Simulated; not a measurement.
# Br4Cu4Se4Hg4, r2SCAN: a self-consistent calculation at fixed positions

Program: an electronic-structure code (development build), plane waves with its own PAW datasets. The cell is strained, with displaced atoms. It was generated, and needn't be a real material.

## Input

Lengths are in Å, energies in eV and positions fractional. Keys for the starting density, mixing and convergence are left out.

```yaml
crystal:
  lattice:
    - [10.09562, 0.222705, 0.23105]
    - [0.094138, 4.355099, 0.044797]
    - [0.209646, 0.096159, 9.403103]
  atoms:
    - { symbol: Br, position: [0.249651, 0.997474, 0.458549] }
    - { symbol: Br, position: [0.746813, 0.003239, 0.541469] }
    - { symbol: Cu, position: [0.091522, 0.999353, 0.218414] }
    - { symbol: Cu, position: [0.408775, 0.996377, 0.212897] }
    - { symbol: Cu, position: [0.589357, 0.00132, 0.781421] }
    - { symbol: Cu, position: [0.905397, 0.001318, 0.781574] }
    - { symbol: Br, position: [0.254425, 0.003254, 0.019866] }
    - { symbol: Br, position: [0.750734, 0.005565, 0.98549] }
    - { symbol: Se, position: [0.010035, 0.492167, 0.76544] }
    - { symbol: Se, position: [0.490429, 0.504528, 0.77466] }
    - { symbol: Se, position: [0.502288, 0.501066, 0.237734] }
    - { symbol: Se, position: [0.99464, 0.506212, 0.239978] }
    - { symbol: Hg, position: [0.249569, 0.508725, 0.780303] }
    - { symbol: Hg, position: [0.74985, 0.505811, 0.215451] }
    - { symbol: Hg, position: [0.000681, 0.493999, 0.502355] }
    - { symbol: Hg, position: [0.504195, 0.507332, 0.499293] }
kpoints:
  mp_grid: { grid: [2, 4, 2], shift: [0.0, 0.0, 0.5] }
magnetization:
  spin_polarized: false
scf:
  occupations: { method: fermi_dirac }
  lower_state_search: "off"
hamiltonian:
  pseudopotentials: { kind: paw }
  xc: r2scan
basis:
  ecutwfc: 500
```

## Result

- Free energy: -114925.5647 eV per cell, -7182.8478 eV per atom (its zero depends on the PAW datasets)
- Energy extrapolated to zero smearing: -114925.5641 eV per cell
- Valence electrons: 248
- k-points at the start of the run: 8
- Spin: not polarised

Electrons near each atom are the smooth valence density's integral over a sphere (radii in Å: Br 1.40, Cu 1.40, Se 1.40, Hg 1.40). The spheres may overlap, only waves up to 11 Å⁻¹ are summed, and the values aren't ionic charges.

| Atom | Electrons |
|---|---|
| Br 1 | 6.06 |
| Br 2 | 6.05 |
| Cu 3 | 18.47 |
| Cu 4 | 18.48 |
| Cu 5 | 18.42 |
| Cu 6 | 18.44 |
| Br 7 | 6.16 |
| Br 8 | 6.14 |
| Se 9 | 15.22 |
| Se 10 | 15.18 |
| Se 11 | 15.20 |
| Se 12 | 15.20 |
| Hg 13 | 18.66 |
| Hg 14 | 18.61 |
| Hg 15 | 18.60 |
| Hg 16 | 18.58 |

Long-wave Fourier components of the smooth valence density, as its integral over the cell times exp(-iG·r), in electrons:

| h k l | d, Å | Re | Im |
|---|---|---|---|
| 1 0 0 | 10.081 | -0.59 | -0.63 |
| 0 0 1 | 9.395 | -8.71 | 0.04 |
| 1 0 1 | 7.031 | -6.36 | -0.31 |
| 1 0 -1 | 6.725 | 3.14 | -0.46 |
| 2 0 0 | 5.040 | 61.8 | -0.15 |
| 0 0 2 | 4.697 | -93.2 | 0.40 |
| 2 0 1 | 4.526 | -27.6 | 1.95 |
| 2 0 -1 | 4.362 | -27.4 | 2.39 |
| 0 1 0 | 4.351 | -30.2 | 1.79 |
| 1 0 2 | 4.332 | 0.26 | 0.49 |
| 1 0 -2 | 4.187 | -1.54 | 2.06 |
| 1 1 0 | 4.059 | 0.34 | -1.40 |
| 0 1 1 | 3.977 | 33.8 | -0.07 |
| 1 -1 0 | 3.934 | -1.29 | 2.75 |

This state isn't known to be the ground state.
